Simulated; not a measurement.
# F6CuSn, LDA with spin-orbit coupling: a self-consistent calculation at fixed positions

Program: an electronic-structure code (development build), plane waves with its own PAW datasets. The cell matches entry 1537437 of the Crystallography Open Database, at 1.046 times its volume per atom.

## Input

Lengths are in Å, energies in eV and positions fractional. Keys for the starting density, mixing and convergence are left out.

```yaml
crystal:
  lattice:
    - [2.603669, 4.509686, 0.0]
    - [-2.603669, 4.509686, 0.0]
    - [-2.603669, 1.503225, 4.676118]
  atoms:
    - { symbol: F, position: [0.421, 0.56, 0.249] }
    - { symbol: F, position: [0.019, 0.172, 0.249] }
    - { symbol: F, position: [0.809, 0.77, 0.249] }
    - { symbol: F, position: [0.579, 0.44, 0.751] }
    - { symbol: F, position: [0.981, 0.828, 0.751] }
    - { symbol: F, position: [0.191, 0.23, 0.751] }
    - { symbol: Cu, position: [0.5, 0.0, 0.5], spin: 1, spin_axis: [-0.46835, 0.2704, 0.84115] }
    - { symbol: Sn, position: [0.0, 0.0, 0.0] }
kpoints:
  mp_grid: { grid: [4, 5, 4], shift: [0.0, 0.5, 0.0] }
magnetization:
  noncollinear: true
  spin_orbit: true
scf:
  occupations: { method: fermi_dirac }
hamiltonian:
  pseudopotentials: { kind: paw_fr }
  xc: lda
basis:
  ecutwfc: 420
```

## Result

- Free energy: -17197.3628 eV per cell, -2149.6704 eV per atom (its zero depends on the PAW datasets)
- Energy extrapolated to zero smearing: -17197.2875 eV per cell
- Valence electrons: 75
- k-points at the start of the run: 42
- Spin: spinor wavefunctions
- Total spin moment of the cell: about (-0.1, 0.1, 0.9) μB

Electrons near each atom are the smooth valence density's integral over a sphere (radii in Å: F 0.96, Cu 1.40, Sn 1.40). The spheres may overlap, only waves up to 11 Å⁻¹ are summed, and the values aren't ionic charges. The spin moments are the program's own, under a smooth weight round each atom that overlaps its neighbours', so an atom can show some of a neighbour's spin and they needn't add up to the total.

| Atom | Electrons | Spin moment (x, y, z), μB |
|---|---|---|
| F 1 | 6.64 | -0.01, 0.01, 0.06 |
| F 2 | 6.64 | -0.01, 0.01, 0.06 |
| F 3 | 6.64 | -0.01, 0.01, 0.06 |
| F 4 | 6.64 | -0.01, 0.01, 0.06 |
| F 5 | 6.64 | -0.01, 0.01, 0.06 |
| F 6 | 6.64 | -0.01, 0.01, 0.06 |
| Cu 7 | 17.58 | -0.09, 0.06, 0.61 |
| Sn 8 | 12.82 | 0.00, 0.00, 0.01 |

Long-wave Fourier components of the smooth valence density, as its integral over the cell times exp(-iG·r), in electrons:

| h k l | d, Å | Re | Im |
|---|---|---|---|
| 0 0 1 | 4.676 | -5.75 | 0.00 |
| 1 1 0 | 4.293 | -0.12 | 0.00 |
| 0 1 1 | 4.293 | -0.12 | 0.00 |
| 1 0 0 | 4.293 | -0.12 | 0.00 |
| 0 1 0 | 3.793 | 20.9 | 0.00 |
| 1 0 -1 | 3.793 | 20.9 | 0.00 |
| 1 1 1 | 3.793 | 20.9 | 0.00 |
| 1 1 -1 | 2.768 | 24.8 | 0.00 |
| 0 1 2 | 2.768 | 24.8 | 0.00 |
| 1 0 1 | 2.768 | 24.8 | 0.00 |
| 1 -1 -1 | 2.604 | 7.31 | 0.00 |
| 1 2 1 | 2.604 | 7.31 | 0.00 |
| 2 1 0 | 2.604 | 7.31 | 0.00 |
| 0 1 -1 | 2.382 | -10.8 | 0.00 |

This state isn't known to be the ground state.
